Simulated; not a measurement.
# CsZn4As3, PBE: a self-consistent calculation at fixed positions

Program: an electronic-structure code (development build), plane waves with its own PAW datasets. The cell matches entry 4326066 of the Crystallography Open Database, at 1.001 times its volume per atom.

## Input

Lengths are in Å, energies in eV and positions fractional. Keys for the starting density, mixing and convergence are left out.

```yaml
crystal:
  lattice:
    - [4.180344, 0.0, 0.0]
    - [0.0, 4.180344, 0.0]
    - [0.0, 0.0, 10.574652]
  atoms:
    - { symbol: Cs, position: [0.0, 0.0, 0.5] }
    - { symbol: Zn, position: [0.0, 0.5, 0.15487] }
    - { symbol: Zn, position: [0.5, 0.0, 0.15487] }
    - { symbol: Zn, position: [0.0, 0.5, 0.84513] }
    - { symbol: Zn, position: [0.5, 0.0, 0.84513] }
    - { symbol: As, position: [0.5, 0.5, 0.28373] }
    - { symbol: As, position: [0.5, 0.5, 0.71627] }
    - { symbol: As, position: [0.0, 0.0, 0.0] }
kpoints:
  mp_grid: { grid: [4, 4, 2], shift: [0.5, 0.5, 0.5] }
magnetization:
  spin_polarized: false
scf:
  occupations: { method: methfessel_paxton, width: 0.1157 }
  lower_state_search: "off"
hamiltonian:
  pseudopotentials: { kind: paw }
  xc: pbe
basis:
  ecutwfc: 420
```

## Result

- Free energy: -33517.8991 eV per cell, -4189.7374 eV per atom (its zero depends on the PAW datasets)
- Energy extrapolated to zero smearing: -33517.8991 eV per cell
- Valence electrons: 102
- k-points at the start of the run: 3
- Spin: not polarised

Electrons near each atom are the smooth valence density's integral over a sphere (radii in Å: Cs 1.40, Zn 1.40, As 1.40). The spheres may overlap, only waves up to 11 Å⁻¹ are summed, and the values aren't ionic charges.

| Atom | Electrons |
|---|---|
| Cs 1 | 6.75 |
| Zn 2 | 11.30 |
| Zn 3 | 11.30 |
| Zn 4 | 11.30 |
| Zn 5 | 11.30 |
| As 6 | 14.20 |
| As 7 | 14.20 |
| As 8 | 14.25 |

Long-wave Fourier components of the smooth valence density, as its integral over the cell times exp(-iG·r), in electrons:

| h k l | d, Å | Re | Im |
|---|---|---|---|
| 0 0 1 | 10.575 | 26.3 | 0.00 |
| 0 0 2 | 5.287 | -20.1 | 0.00 |
| 0 1 0 | 4.180 | -7.28 | 0.00 |
| 1 0 0 | 4.180 | -7.28 | 0.00 |
| 0 1 1 | 3.888 | 12.1 | 0.00 |
| 0 1 -1 | 3.888 | 12.1 | 0.00 |
| 1 0 1 | 3.888 | 12.1 | 0.00 |
| 1 0 -1 | 3.888 | 12.1 | 0.00 |
| 0 0 3 | 3.525 | -15.1 | 0.00 |
| 0 1 2 | 3.279 | 33.6 | 0.00 |
| 0 1 -2 | 3.279 | 33.6 | 0.00 |
| 1 0 2 | 3.279 | 33.6 | 0.00 |
| 1 0 -2 | 3.279 | 33.6 | 0.00 |
| 1 1 0 | 2.956 | -0.48 | 0.00 |

This state isn't known to be the ground state.
